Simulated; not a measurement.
# V4Zr6Ga6, a composed functional: a self-consistent calculation at fixed positions

Program: an electronic-structure code (development build), plane waves with its own PAW datasets. The cell is a known structure type with other elements put in, then strained and with its atoms displaced. It was generated, and needn't be a real material.

## Input

Lengths are in Å, energies in eV and positions fractional. Keys for the starting density, mixing and convergence are left out.

```yaml
crystal:
  lattice:
    - [8.309078, -0.155714, 0.104494]
    - [-4.289391, 6.898089, 0.059542]
    - [0.072676, 0.089777, 5.655026]
  atoms:
    - { symbol: V, position: [0.33642, 0.671204, 0.992872] }
    - { symbol: V, position: [0.669854, 0.339777, 0.497894] }
    - { symbol: V, position: [0.660873, 0.326807, 0.996681] }
    - { symbol: V, position: [0.323385, 0.654647, 0.503684] }
    - { symbol: Zr, position: [0.248399, 0.004073, 0.246517] }
    - { symbol: Zr, position: [0.228945, 0.226551, 0.743591] }
    - { symbol: Zr, position: [0.998257, 0.229993, 0.248333] }
    - { symbol: Zr, position: [0.756014, 0.997186, 0.754597] }
    - { symbol: Zr, position: [0.780225, 0.766199, 0.244813] }
    - { symbol: Zr, position: [0.994168, 0.754526, 0.75361] }
    - { symbol: Ga, position: [0.610488, 0.007542, 0.257252] }
    - { symbol: Ga, position: [0.610102, 0.617141, 0.749251] }
    - { symbol: Ga, position: [0.003513, 0.611429, 0.243107] }
    - { symbol: Ga, position: [0.388101, 0.991769, 0.749931] }
    - { symbol: Ga, position: [0.396294, 0.398243, 0.243938] }
    - { symbol: Ga, position: [0.009577, 0.395651, 0.758923] }
kpoints:
  mp_grid: { grid: [3, 3, 3], shift: [0.5, 0.5, 0.0] }
magnetization:
  spin_polarized: false
scf:
  occupations: { method: fermi_dirac, width: 0.1429 }
  lower_state_search: "off"
hamiltonian:
  pseudopotentials: { kind: paw }
  xc: { exchange: r2scan, correlation: pbe }
basis:
  ecutwfc: 500
```

## Result

- Free energy: -59576.3820 eV per cell, -3723.5239 eV per atom (its zero depends on the PAW datasets)
- Energy extrapolated to zero smearing: -59575.9446 eV per cell
- Valence electrons: 202
- k-points at the start of the run: 14
- Spin: not polarised

Electrons near each atom are the smooth valence density's integral over a sphere (radii in Å: V 1.40, Zr 1.40, Ga 1.40). The spheres may overlap, only waves up to 11 Å⁻¹ are summed, and the values aren't ionic charges.

| Atom | Electrons |
|---|---|
| V 1 | 11.79 |
| V 2 | 11.75 |
| V 3 | 11.76 |
| V 4 | 11.77 |
| Zr 5 | 9.88 |
| Zr 6 | 9.82 |
| Zr 7 | 9.84 |
| Zr 8 | 9.89 |
| Zr 9 | 9.84 |
| Zr 10 | 9.85 |
| Ga 11 | 12.20 |
| Ga 12 | 12.21 |
| Ga 13 | 12.22 |
| Ga 14 | 12.22 |
| Ga 15 | 12.18 |
| Ga 16 | 12.21 |

Long-wave Fourier components of the smooth valence density, as its integral over the cell times exp(-iG·r), in electrons:

| h k l | d, Å | Re | Im |
|---|---|---|---|
| 1 -1 0 | 7.217 | -13.6 | -0.22 |
| 1 0 0 | 6.970 | -12.1 | -0.64 |
| 0 1 0 | 6.814 | -12.6 | 1.12 |
| 0 0 1 | 5.651 | 1.74 | 0.86 |
| 1 0 1 | 4.476 | 1.19 | -0.21 |
| 1 -1 1 | 4.461 | -2.89 | -0.58 |
| 1 -1 -1 | 4.438 | 1.88 | 0.09 |
| 0 1 1 | 4.422 | -1.77 | 0.07 |
| 1 0 -1 | 4.308 | -0.72 | 0.49 |
| 0 1 -1 | 4.281 | 2.63 | 0.95 |
| 2 -1 0 | 4.151 | 1.07 | 1.72 |
| 1 -2 0 | 4.052 | -2.45 | -0.55 |
| 1 1 0 | 3.921 | -1.82 | 1.87 |
| 2 -2 0 | 3.608 | -4.38 | 0.41 |

This state isn't known to be the ground state.
